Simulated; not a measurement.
# Nd2NO3Al, r2SCAN: a self-consistent calculation at fixed positions

Program: an electronic-structure code (development build), plane waves with its own PAW datasets. The cell is strained, with displaced atoms. It was generated, and needn't be a real material.

## Input

Lengths are in Å, energies in eV and positions fractional. Keys for the starting density, mixing and convergence are left out.

```yaml
crystal:
  lattice:
    - [0.00116, 3.750248, -0.000619]
    - [3.745044, 0.00116, 0.001288]
    - [1.870924, 1.876751, -6.365818]
  atoms:
    - { symbol: Nd, position: [0.592001, 0.695085, 0.685057] }
    - { symbol: "N", position: [0.184802, 0.126235, 0.688122] }
    - { symbol: O, position: [0.549215, 0.997398, 0.986844] }
    - { symbol: O, position: [0.057456, 0.588571, 0.990944] }
    - { symbol: Al, position: [0.945694, 0.042236, 0.983525] }
    - { symbol: O, position: [0.839297, 0.850543, 0.309791] }
    - { symbol: Nd, position: [0.343102, 0.403551, 0.269005] }
kpoints:
  mp_grid: { grid: [5, 5, 3], shift: [0.0, 0.5, 0.0] }
magnetization:
  spin_polarized: false
scf:
  occupations: { method: fermi_dirac, width: 0.051 }
  lower_state_search: standard
hamiltonian:
  pseudopotentials: { kind: paw }
  xc: r2scan
total_charge: -1
basis:
  ecutwfc: 500
```

## Result

- Free energy: -17311.1190 eV per cell, -2473.0170 eV per atom (its zero depends on the PAW datasets)
- Energy extrapolated to zero smearing: -17310.9894 eV per cell
- Valence electrons: 55
- k-points at the start of the run: 38
- Spin: not polarised

Electrons near each atom are the smooth valence density's integral over a sphere (radii in Å: Nd 1.40, N 1.02, O 0.95, Al 1.40). The spheres may overlap, only waves up to 11 Å⁻¹ are summed, and the values aren't ionic charges.

| Atom | Electrons |
|---|---|
| Nd 1 | 11.78 |
| N 2 | 4.97 |
| O 3 | 6.01 |
| O 4 | 5.90 |
| Al 5 | 5.24 |
| O 6 | 5.73 |
| Nd 7 | 11.70 |

Long-wave Fourier components of the smooth valence density, as its integral over the cell times exp(-iG·r), in electrons:

| h k l | d, Å | Re | Im |
|---|---|---|---|
| 0 0 1 | 6.366 | 3.55 | -0.70 |
| 1 0 1 | 3.598 | -1.07 | -3.75 |
| 1 0 0 | 3.597 | -6.26 | -1.72 |
| 0 1 0 | 3.594 | -1.96 | 6.63 |
| 0 1 1 | 3.592 | -3.90 | 3.93 |
| 0 0 2 | 3.183 | -7.89 | -1.53 |
| 1 0 2 | 2.811 | 3.21 | 5.52 |
| 1 0 -1 | 2.810 | 3.10 | 1.36 |
| 0 1 -1 | 2.809 | 3.91 | -2.97 |
| 0 1 2 | 2.807 | 4.33 | 1.75 |
| 1 1 1 | 2.651 | 11.8 | 4.65 |
| 1 -1 0 | 2.649 | 8.86 | 5.24 |
| 1 1 0 | 2.447 | -9.76 | 5.50 |
| 1 1 2 | 2.447 | -12.8 | 1.85 |

This state isn't known to be the ground state.
